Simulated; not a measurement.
# Cr2AlSi2, HSE06: a self-consistent calculation at fixed positions

Program: an electronic-structure code (development build), plane waves with its own PAW datasets. The cell is a known structure type with other elements put in, at an estimated volume. It was generated, and needn't be a real material.

## Input

Lengths are in Å, energies in eV and positions fractional. Keys for the starting density, mixing and convergence are left out.

```yaml
crystal:
  lattice:
    - [3.23556636, 0.0, 0.0]
    - [1.61778268, -6.08674785, 0.0]
    - [0.0, 0.0, -3.26883247]
  atoms:
    - { symbol: Cr, position: [0.14686, 0.70628, 0.0], spin: 3.0 }
    - { symbol: Cr, position: [0.85314, 0.29372, 0.0], spin: 3.0 }
    - { symbol: Al, position: [0.5, 0.0, 0.5], spin: 0.0 }
    - { symbol: Si, position: [0.29401, 0.41198, 0.5], spin: 0.0 }
    - { symbol: Si, position: [0.70599, 0.58802, 0.5], spin: 0.0 }
kpoints:
  mp_grid: { grid: [6, 3, 6], shift: [0, 0, 0] }
magnetization:
  spin_polarized: true
scf:
  occupations: { method: methfessel_paxton, width: 0.0121 }
hamiltonian:
  pseudopotentials: { kind: paw }
  xc: hse06
basis:
  ecutwfc: 420
```

## Result

- Free energy: -8560.0981 eV per cell, -1712.0196 eV per atom (its zero depends on the PAW datasets)
- Energy extrapolated to zero smearing: -8560.0981 eV per cell
- Valence electrons: 39
- k-points at the start of the run: 40
- Spin: collinear
- Total spin moment of the cell: about 5.3 μB

Electrons near each atom are the smooth valence density's integral over a sphere (radii in Å: Cr 1.40, Al 1.40, Si 1.40). The spheres may overlap, only waves up to 11 Å⁻¹ are summed, and the values aren't ionic charges. The spin moments are the program's own, from other spheres that don't overlap.

| Atom | Electrons | Spin moment, μB |
|---|---|---|
| Cr 1 | 13.83 | 2.67 |
| Cr 2 | 13.83 | 2.67 |
| Al 3 | 2.11 | -0.10 |
| Si 4 | 4.95 | -0.07 |
| Si 5 | 4.95 | -0.07 |

Long-wave Fourier components of the smooth valence density, as its integral over the cell times exp(-iG·r), in electrons:

| h k l | d, Å | Re | Im |
|---|---|---|---|
| 0 1 0 | 6.087 | -9.90 | 0.00 |
| 0 0 1 | 3.269 | 16.4 | 0.00 |
| 1 0 0 | 3.127 | 10.5 | 0.00 |
| 1 1 0 | 3.127 | 10.5 | 0.00 |
| 0 2 0 | 3.043 | -14.6 | 0.00 |
| 0 1 1 | 2.880 | -3.64 | 0.00 |
| 0 1 -1 | 2.880 | -3.64 | 0.00 |
| 1 2 0 | 2.530 | -14.8 | 0.00 |
| 1 -1 0 | 2.530 | -14.8 | 0.00 |
| 1 1 1 | 2.260 | 9.13 | 0.00 |
| 1 1 -1 | 2.260 | 9.13 | 0.00 |
| 1 0 1 | 2.260 | 9.13 | 0.00 |
| 1 0 -1 | 2.260 | 9.13 | 0.00 |
| 0 2 1 | 2.227 | -12.9 | 0.00 |

This state isn't known to be the ground state.
